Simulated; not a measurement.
# F6NaVCs2, PBE: a self-consistent calculation at fixed positions

Program: an electronic-structure code (development build), plane waves with its own PAW datasets. The cell is a known structure type with other elements put in, then strained and with its atoms displaced. It was generated, and needn't be a real material.

## Input

Lengths are in Å, energies in eV and positions fractional. Keys for the starting density, mixing and convergence are left out.

```yaml
crystal:
  lattice:
    - [-0.013358, 4.394392, 4.372678]
    - [4.50401, -0.048522, 4.407842]
    - [4.420073, 4.345618, 0.035415]
  atoms:
    - { symbol: F, position: [0.777872, 0.227409, 0.228557] }
    - { symbol: F, position: [0.235171, 0.77143, 0.22078] }
    - { symbol: F, position: [0.227165, 0.769062, 0.767208] }
    - { symbol: F, position: [0.771099, 0.2271, 0.774967] }
    - { symbol: F, position: [0.220994, 0.229021, 0.771998] }
    - { symbol: F, position: [0.765294, 0.770049, 0.227825] }
    - { symbol: Na, position: [0.490257, 0.504695, 0.504693] }
    - { symbol: V, position: [0.005468, 0.009168, 0.991555] }
    - { symbol: Cs, position: [0.235432, 0.258173, 0.254722] }
    - { symbol: Cs, position: [0.761049, 0.735358, 0.741229] }
kpoints:
  mp_grid: { grid: [4, 4, 4], shift: [0.0, 0.5, 0.5] }
magnetization:
  spin_polarized: false
scf:
  occupations: { method: fermi_dirac }
  lower_state_search: "off"
hamiltonian:
  pseudopotentials: { kind: paw }
  xc: pbe
basis:
  ecutwfc: 420
```

## Result

- Free energy: -20601.6736 eV per cell, -2060.1674 eV per atom (its zero depends on the PAW datasets)
- Energy extrapolated to zero smearing: -20601.4846 eV per cell
- Valence electrons: 82
- k-points at the start of the run: 32
- Spin: not polarised

Electrons near each atom are the smooth valence density's integral over a sphere (radii in Å: F 0.96, Na 1.40, V 1.40, Cs 1.40). The spheres may overlap, only waves up to 11 Å⁻¹ are summed, and the values aren't ionic charges.

| Atom | Electrons |
|---|---|
| F 1 | 6.69 |
| F 2 | 6.70 |
| F 3 | 6.69 |
| F 4 | 6.70 |
| F 5 | 6.72 |
| F 6 | 6.68 |
| Na 7 | 8.28 |
| V 8 | 12.47 |
| Cs 9 | 6.72 |
| Cs 10 | 6.71 |

Long-wave Fourier components of the smooth valence density, as its integral over the cell times exp(-iG·r), in electrons:

| h k l | d, Å | Re | Im |
|---|---|---|---|
| 0 1 0 | 5.157 | 7.20 | -0.30 |
| 1 0 0 | 5.103 | 9.15 | -0.78 |
| 1 1 1 | 5.083 | 7.98 | -0.27 |
| 0 0 1 | 5.029 | 7.89 | 0.78 |
| 0 1 1 | 4.468 | 20.2 | -0.87 |
| 1 0 1 | 4.394 | 20.3 | 0.79 |
| 1 1 0 | 4.372 | 20.3 | -1.83 |
| 1 -1 0 | 3.167 | 11.3 | 1.78 |
| 1 2 1 | 3.150 | 11.1 | -1.32 |
| 1 0 -1 | 3.100 | 11.0 | -0.65 |
| 2 1 1 | 3.100 | 11.0 | -0.66 |
| 1 1 2 | 3.099 | 11.0 | 0.46 |
| 0 1 -1 | 3.099 | 11.2 | -0.84 |
| 0 2 1 | 2.713 | 0.61 | 0.03 |

This state isn't known to be the ground state.
